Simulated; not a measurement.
# Sr2Ag2As2, PBE: a self-consistent calculation at fixed positions

Program: an electronic-structure code (development build), plane waves with its own PAW datasets. The cell is disordered. It was generated, and needn't be a real material.

## Input

Lengths are in Å, energies in eV and positions fractional. Keys for the starting density, mixing and convergence are left out.

```yaml
crystal:
  lattice:
    - [5.093837, 0.468338, 0.001977]
    - [-0.276958, 5.368363, 0.479183]
    - [0.005623, -0.258679, 5.450107]
  atoms:
    - { symbol: Sr, position: [0.092254, 0.498464, 0.749746] }
    - { symbol: Sr, position: [0.738637, 0.788822, 0.173641] }
    - { symbol: Ag, position: [0.239752, 0.991537, 0.94915] }
    - { symbol: Ag, position: [0.583062, 0.360177, 0.509645] }
    - { symbol: As, position: [0.827318, 0.966028, 0.661709] }
    - { symbol: As, position: [0.002542, 0.291369, 0.250661] }
kpoints:
  mp_grid: { grid: [4, 4, 4], shift: [0.0, 0.0, 0.0] }
magnetization:
  spin_polarized: false
scf:
  occupations: { method: fermi_dirac }
  lower_state_search: "off"
hamiltonian:
  pseudopotentials: { kind: paw }
  xc: pbe
basis:
  ecutwfc: 420
```

## Result

- Free energy: -31981.8920 eV per cell, -5330.3153 eV per atom (its zero depends on the PAW datasets)
- Energy extrapolated to zero smearing: -31981.8477 eV per cell
- Valence electrons: 88
- k-points at the start of the run: 36
- Spin: not polarised

Electrons near each atom are the smooth valence density's integral over a sphere (radii in Å: Sr 1.40, Ag 1.40, As 1.40). The spheres may overlap, only waves up to 11 Å⁻¹ are summed, and the values aren't ionic charges.

| Atom | Electrons |
|---|---|
| Sr 1 | 8.22 |
| Sr 2 | 8.19 |
| Ag 3 | 18.14 |
| Ag 4 | 18.13 |
| As 5 | 14.14 |
| As 6 | 14.12 |

Long-wave Fourier components of the smooth valence density, as the integral over the cell of the density times exp(-iG·r), in electrons:

| h k l | d, Å | Re | Im |
|---|---|---|---|
| 0 0 1 | 5.452 | -4.34 | 5.09 |
| 0 1 0 | 5.388 | 9.71 | -14.5 |
| 1 0 0 | 5.111 | 11.5 | 6.36 |
| 0 1 1 | 3.914 | 10.4 | 23.0 |
| 1 1 0 | 3.785 | 4.46 | -5.17 |
| 0 1 -1 | 3.755 | 25.4 | 3.72 |
| 1 0 -1 | 3.737 | 6.78 | -21.3 |
| 1 0 1 | 3.720 | 13.8 | -25.7 |
| 1 -1 0 | 3.636 | 7.79 | -3.77 |
| 1 1 1 | 3.147 | -30.9 | -15.1 |
| 1 1 -1 | 3.072 | 2.26 | -27.8 |
| 1 -1 -1 | 3.070 | -10.2 | -3.27 |
| 1 -1 1 | 2.982 | 3.13 | -2.57 |
| 0 0 2 | 2.726 | 1.02 | -6.15 |

This state isn't known to be the ground state.
